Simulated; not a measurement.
# ReH3F2, PBE: a self-consistent calculation at fixed positions

Program: an electronic-structure code (development build), plane waves with its own PAW datasets. The system is an isolated atom, molecule or cluster in a periodic box.

## Input

Lengths are in Å, energies in eV and positions fractional. Keys for the starting density, mixing and convergence are left out.

```yaml
crystal:
  lattice:
    - [12.323834, 0.0, 0.0]
    - [0.0, 11.981888, 0.0]
    - [0.0, 0.0, 11.891395]
  atoms:
    - { symbol: Re, position: [0.498425411, 0.48338899, 0.520075035] }
    - { symbol: H, position: [0.435071161, 0.449729194, 0.391229411] }
    - { symbol: H, position: [0.606864055, 0.391482546, 0.58255531] }
    - { symbol: H, position: [0.458698548, 0.611725362, 0.60240498] }
    - { symbol: F, position: [0.377501288, 0.388274638, 0.608770589] }
    - { symbol: F, position: [0.622498712, 0.573396549, 0.434257113] }
kpoints:
  mp_grid: { grid: [1, 1, 1], shift: [0.0, 0.0, 0.0] }
magnetization:
  spin_polarized: false
scf:
  occupations: { method: fermi_dirac }
  lower_state_search: "off"
hamiltonian:
  pseudopotentials: { kind: paw }
  xc: pbe
basis:
  ecutwfc: 420
```

## Result

- Free energy: -12526.3398 eV per cell, -2087.7233 eV per atom (its zero depends on the PAW datasets)
- Energy extrapolated to zero smearing: -12526.2010 eV per cell
- Valence electrons: 32
- k-points at the start of the run: 1
- Spin: not polarised

Electrons near each atom are the smooth valence density's integral over a sphere (radii in Å: Re 1.40, H 0.66, F 0.96). The spheres may overlap, only waves up to 11 Å⁻¹ are summed, and the values aren't ionic charges.

| Atom | Electrons |
|---|---|
| Re 1 | 13.19 |
| H 2 | 0.63 |
| H 3 | 0.57 |
| H 4 | 0.57 |
| F 5 | 6.56 |
| F 6 | 6.56 |

Long-wave Fourier components of the smooth valence density, as its integral over the cell times exp(-iG·r), in electrons:

| h k l | d, Å | Re | Im |
|---|---|---|---|
| 1 0 0 | 12.324 | -26.7 | -0.17 |
| 0 1 0 | 11.982 | -28.0 | -3.17 |
| 0 0 1 | 11.891 | -28.2 | 3.84 |
| 1 1 0 | 8.591 | 18.7 | 2.12 |
| 1 -1 0 | 8.591 | 28.7 | -2.97 |
| 1 0 1 | 8.557 | 28.5 | -3.78 |
| 1 0 -1 | 8.557 | 19.0 | 2.62 |
| 0 1 1 | 8.440 | 29.0 | -0.47 |
| 0 1 -1 | 8.440 | 20.9 | 5.03 |
| 1 1 1 | 6.964 | -23.7 | 0.64 |
| 1 1 -1 | 6.964 | -10.6 | -2.58 |
| 1 -1 1 | 6.964 | -26.2 | 6.01 |
| 1 -1 -1 | 6.964 | -24.3 | -0.29 |
| 2 0 0 | 6.162 | 14.4 | 0.48 |

This state isn't known to be the ground state.
